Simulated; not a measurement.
# P2Fe2Se6, PBE +U: a self-consistent calculation at fixed positions

Program: an electronic-structure code (development build), plane waves with its own PAW datasets. The cell is strained, with displaced atoms. It was generated, and needn't be a real material.

## Input

Lengths are in Å, energies in eV and positions fractional. Keys for the starting density, mixing and convergence are left out.

```yaml
crystal:
  lattice:
    - [6.189166, -0.005881, -0.039124]
    - [-3.099676, 5.378872, 0.027327]
    - [-3.137497, 1.804364, 6.599863]
  atoms:
    - { symbol: P, position: [0.575551, 0.453545, 0.671316] }
    - { symbol: Fe, position: [0.81617, 0.142579, 0.505604], spin: 4.0 }
    - { symbol: Fe, position: [0.179507, 0.832634, 0.518998], spin: 4.0 }
    - { symbol: Se, position: [0.561825, 0.066335, 0.735461] }
    - { symbol: Se, position: [0.944854, 0.710785, 0.756057] }
    - { symbol: Se, position: [0.241457, 0.469475, 0.738012] }
    - { symbol: P, position: [0.458714, 0.513309, 0.340487] }
    - { symbol: Se, position: [0.4277, 0.930457, 0.262774] }
    - { symbol: Se, position: [0.070267, 0.241751, 0.25417] }
    - { symbol: Se, position: [0.768345, 0.553472, 0.269304] }
kpoints:
  mp_grid: { grid: [4, 4, 3], shift: [0.5, 0.0, 0.0] }
magnetization:
  spin_polarized: true
scf:
  occupations: { method: fermi_dirac }
hamiltonian:
  pseudopotentials: { kind: paw }
  xc: pbe
  hubbard:
    projectors: all-electron-ortho-atomic
    sites: [{ species: Fe, l: d, u_eff: 2.52 }]
    double_counting: amf
basis:
  ecutwfc: 420
```

## Result

- Free energy: -43288.6271 eV per cell, -4328.8627 eV per atom (its zero depends on the PAW datasets)
- Energy extrapolated to zero smearing: -43288.6259 eV per cell
- Valence electrons: 138
- k-points at the start of the run: 24
- Spin: collinear
- Total spin moment of the cell: about 0.0 μB

Electrons near each atom are the smooth valence density's integral over a sphere (radii in Å: P 1.39, Fe 1.40, Se 1.40). The spheres may overlap, only waves up to 11 Å⁻¹ are summed, and the values aren't ionic charges. The spin moments are the program's own, from other spheres that don't overlap.

| Atom | Electrons | Spin moment, μB |
|---|---|---|
| P 1 | 5.23 | 0.00 |
| Fe 2 | 15.34 | -0.03 |
| Fe 3 | 15.73 | 0.03 |
| Se 4 | 15.20 | 0.00 |
| Se 5 | 15.31 | 0.01 |
| Se 6 | 15.08 | 0.01 |
| P 7 | 5.18 | 0.01 |
| Se 8 | 14.95 | -0.04 |
| Se 9 | 15.13 | 0.00 |
| Se 10 | 15.24 | 0.00 |

Long-wave Fourier components of the smooth valence density, as its integral over the cell times exp(-iG·r), in electrons:

| h k l | d, Å | Re | Im |
|---|---|---|---|
| 0 0 1 | 6.577 | -38.5 | 2.45 |
| 1 -1 -1 | 5.196 | 10.3 | 7.32 |
| 0 1 0 | 5.183 | 5.01 | 2.33 |
| 1 0 0 | 5.160 | 7.91 | -1.32 |
| 1 0 -1 | 4.728 | -10.8 | -1.04 |
| 0 1 1 | 4.726 | -20.2 | -3.67 |
| 1 -1 0 | 4.691 | -23.2 | -2.17 |
| 1 -1 -2 | 3.655 | -3.02 | -0.62 |
| 0 1 -1 | 3.630 | -3.54 | 2.61 |
| 1 0 1 | 3.612 | -1.95 | -0.32 |
| 0 0 2 | 3.289 | -46.0 | -1.29 |
| 1 0 -2 | 3.192 | 12.5 | 1.95 |
| 0 1 2 | 3.186 | 16.1 | -3.73 |
| 1 -1 1 | 3.161 | 13.6 | -7.03 |

This state isn't known to be the ground state.
